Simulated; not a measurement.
# Ta8, PBE: a self-consistent calculation at fixed positions

Program: an electronic-structure code (development build), plane waves with its own PAW datasets. The cell is strained, with displaced atoms. It was generated, and needn't be a real material.

## Input

Lengths are in Å, energies in eV and positions fractional. Keys for the starting density, mixing and convergence are left out.

```yaml
crystal:
  lattice:
    - [-3.223852, 3.229322, 3.179119]
    - [3.408705, 0.064689, 3.299284]
    - [3.374796, 3.401833, -3.200686]
  atoms:
    - { symbol: Ta, position: [0.002824, 0.005108, 0.995354] }
    - { symbol: Ta, position: [0.493668, 0.005798, 0.002626] }
    - { symbol: Ta, position: [0.500705, 0.993455, 0.507885] }
    - { symbol: Ta, position: [0.262731, 0.503769, 0.252932] }
    - { symbol: Ta, position: [0.998647, 0.995566, 0.519515] }
    - { symbol: Ta, position: [0.756806, 0.503471, 0.244621] }
    - { symbol: Ta, position: [0.738732, 0.497697, 0.754875] }
    - { symbol: Ta, position: [0.249153, 0.504176, 0.743184] }
kpoints:
  mp_grid: { grid: [4, 4, 4], shift: [0.5, 0.5, 0.5] }
magnetization:
  spin_polarized: false
scf:
  occupations: { method: fermi_dirac }
  lower_state_search: "off"
hamiltonian:
  pseudopotentials: { kind: paw }
  xc: pbe
basis:
  ecutwfc: 420
```

## Result

- Free energy: -79457.7697 eV per cell, -9932.2212 eV per atom (its zero depends on the PAW datasets)
- Energy extrapolated to zero smearing: -79457.5930 eV per cell
- Valence electrons: 104
- k-points at the start of the run: 32
- Spin: not polarised

Electrons near each atom are the smooth valence density's integral over a sphere (radii in Å: Ta 1.40). The spheres may overlap, only waves up to 11 Å⁻¹ are summed, and the values aren't ionic charges.

| Atom | Electrons |
|---|---|
| Ta 1 | 11.37 |
| Ta 2 | 11.37 |
| Ta 3 | 11.39 |
| Ta 4 | 11.36 |
| Ta 5 | 11.40 |
| Ta 6 | 11.35 |
| Ta 7 | 11.40 |
| Ta 8 | 11.41 |

Long-wave Fourier components of the smooth valence density, as its integral over the cell times exp(-iG·r), in electrons:

| h k l | d, Å | Re | Im |
|---|---|---|---|
| 0 0 1 | 5.466 | 0.11 | 1.94 |
| 1 0 0 | 5.280 | -1.05 | -0.47 |
| 0 1 0 | 4.740 | -0.01 | 0.57 |
| 1 0 -1 | 4.584 | 0.05 | -0.34 |
| 0 1 1 | 3.656 | 0.28 | 0.38 |
| 1 1 0 | 3.531 | 1.15 | -0.42 |
| 1 -1 0 | 3.523 | 0.51 | -0.28 |
| 0 1 -1 | 3.510 | -0.19 | -2.55 |
| 1 -1 -1 | 3.350 | 0.09 | -2.43 |
| 1 0 1 | 3.313 | 0.07 | 1.09 |
| 1 1 -1 | 3.243 | 0.07 | -2.66 |
| 1 0 -2 | 2.815 | 0.72 | 0.11 |
| 1 1 1 | 2.750 | -0.03 | 0.05 |
| 2 0 -1 | 2.737 | -2.33 | -0.85 |

This state isn't known to be the ground state.
